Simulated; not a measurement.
# NaCrSe2, r2SCAN: a self-consistent calculation at fixed positions

Program: an electronic-structure code (development build), plane waves with its own PAW datasets. The cell is strained, with displaced atoms. It was generated, and needn't be a real material.

## Input

Lengths are in Å, energies in eV and positions fractional. Keys for the starting density, mixing and convergence are left out.

```yaml
crystal:
  lattice:
    - [1.898421, 3.218538, -0.027749]
    - [-1.866637, 3.200188, 0.000141]
    - [-0.061002, -2.168384, 6.763971]
  atoms:
    - { symbol: Na, position: [0.560369, 0.565077, 0.487674] }
    - { symbol: Cr, position: [0.045434, 0.969094, 0.985643] }
    - { symbol: Se, position: [0.230596, 0.307331, 0.81871] }
    - { symbol: Se, position: [0.642937, 0.851903, 0.19957] }
kpoints:
  mp_grid: { grid: [6, 6, 3], shift: [0.5, 0.5, 0.5] }
magnetization:
  spin_polarized: false
scf:
  occupations: { method: cold, width: 0.042 }
  lower_state_search: "off"
hamiltonian:
  pseudopotentials: { kind: paw }
  xc: r2scan
basis:
  ecutwfc: 500
```

## Result

- Free energy: -15828.9737 eV per cell, -3957.2434 eV per atom (its zero depends on the PAW datasets)
- Energy extrapolated to zero smearing: -15828.9735 eV per cell
- Valence electrons: 55
- k-points at the start of the run: 54
- Spin: not polarised

Electrons near each atom are the smooth valence density's integral over a sphere (radii in Å: Na 1.40, Cr 1.40, Se 1.40). The spheres may overlap, only waves up to 11 Å⁻¹ are summed, and the values aren't ionic charges.

| Atom | Electrons |
|---|---|
| Na 1 | 8.29 |
| Cr 2 | 13.59 |
| Se 3 | 15.32 |
| Se 4 | 15.24 |

Long-wave Fourier components of the smooth valence density, as the integral over the cell of the density times exp(-iG·r), in electrons:

| h k l | d, Å | Re | Im |
|---|---|---|---|
| 0 0 1 | 6.754 | 15.2 | -0.13 |
| 0 0 2 | 3.377 | -0.42 | 4.85 |
| 1 0 0 | 3.211 | -2.68 | -2.67 |
| 0 1 0 | 3.197 | 6.13 | 3.11 |
| 1 1 -1 | 3.174 | -0.17 | 3.66 |
| 1 0 -1 | 3.120 | -5.05 | -16.5 |
| 0 1 -1 | 3.073 | -2.07 | 6.19 |
| 1 1 0 | 3.052 | -7.63 | -3.38 |
| 0 1 1 | 2.736 | 31.3 | -10.1 |
| 1 1 -2 | 2.721 | 28.8 | -7.32 |
| 1 0 1 | 2.721 | 30.0 | 1.75 |
| 1 0 -2 | 2.562 | -5.63 | -5.01 |
| 0 1 -2 | 2.517 | -10.7 | 9.07 |
| 1 1 1 | 2.506 | -5.62 | 5.47 |

This state isn't known to be the ground state. Spin polarisation was switched off, and a magnetic state may lie much lower.
